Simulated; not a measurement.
# GeCu2Se4Cd, PBE: a self-consistent calculation at fixed positions

Program: an electronic-structure code (development build), plane waves with its own PAW datasets. The cell is strained, with displaced atoms. It was generated, and needn't be a real material.

## Input

Lengths are in Å, energies in eV and positions fractional. Keys for the starting density, mixing and convergence are left out.

```yaml
crystal:
  lattice:
    - [0.126496, 5.711017, 0.099591]
    - [5.84949, 0.126496, 0.053712]
    - [2.936351, 2.823004, -5.407703]
  atoms:
    - { symbol: Ge, position: [0.562069, 0.480147, 0.986602] }
    - { symbol: Cu, position: [0.267061, 0.785937, 0.497881] }
    - { symbol: Cu, position: [0.717744, 0.228264, 0.554161] }
    - { symbol: Se, position: [0.373727, 0.354295, 0.758793] }
    - { symbol: Se, position: [0.589767, 0.143078, 0.25438] }
    - { symbol: Se, position: [0.844186, 0.878625, 0.720672] }
    - { symbol: Se, position: [0.166295, 0.604271, 0.245849] }
    - { symbol: Cd, position: [0.018674, 0.964941, 0.034093] }
kpoints:
  mp_grid: { grid: [4, 4, 4], shift: [0.5, 0.0, 0.5] }
magnetization:
  spin_polarized: true
  magnetic_field: 6.26
scf:
  occupations: { method: fermi_dirac }
hamiltonian:
  pseudopotentials: { kind: paw }
  xc: pbe
basis:
  ecutwfc: 420
```

## Result

- Free energy: -47676.4735 eV per cell, -5959.5592 eV per atom (its zero depends on the PAW datasets)
- Energy extrapolated to zero smearing: -47676.4700 eV per cell
- Valence electrons: 136
- k-points at the start of the run: 32
- Spin: collinear, with every site's spin moment under 0.01 μB

Electrons near each atom are the smooth valence density's integral over a sphere (radii in Å: Ge 1.40, Cu 1.40, Se 1.40, Cd 1.40). The spheres may overlap, only waves up to 11 Å⁻¹ are summed, and the values aren't ionic charges.

| Atom | Electrons |
|---|---|
| Ge 1 | 13.29 |
| Cu 2 | 18.50 |
| Cu 3 | 18.84 |
| Se 4 | 15.23 |
| Se 5 | 15.43 |
| Se 6 | 15.29 |
| Se 7 | 15.15 |
| Cd 8 | 18.88 |

Long-wave Fourier components of the smooth valence density, as its integral over the cell times exp(-iG·r), in electrons:

| h k l | d, Å | Re | Im |
|---|---|---|---|
| 0 0 1 | 5.481 | -6.41 | 2.62 |
| 0 1 0 | 5.195 | 10.2 | -1.80 |
| 1 0 0 | 5.133 | -6.06 | -0.75 |
| 0 1 1 | 5.120 | 1.67 | -0.39 |
| 1 0 1 | 4.991 | -3.40 | -2.44 |
| 1 1 1 | 4.174 | -4.44 | -4.45 |
| 1 -1 0 | 3.997 | -6.69 | -11.7 |
| 1 1 0 | 3.382 | 49.8 | 45.3 |
| 1 1 2 | 3.262 | 57.9 | -59.2 |
| 1 -1 -1 | 3.248 | 50.1 | -43.8 |
| 1 -1 1 | 3.211 | 48.4 | 29.5 |
| 1 0 -1 | 3.126 | 18.2 | 3.18 |
| 0 1 -1 | 3.123 | -9.07 | -0.38 |
| 0 1 2 | 3.074 | 5.03 | -3.05 |

This state isn't known to be the ground state.
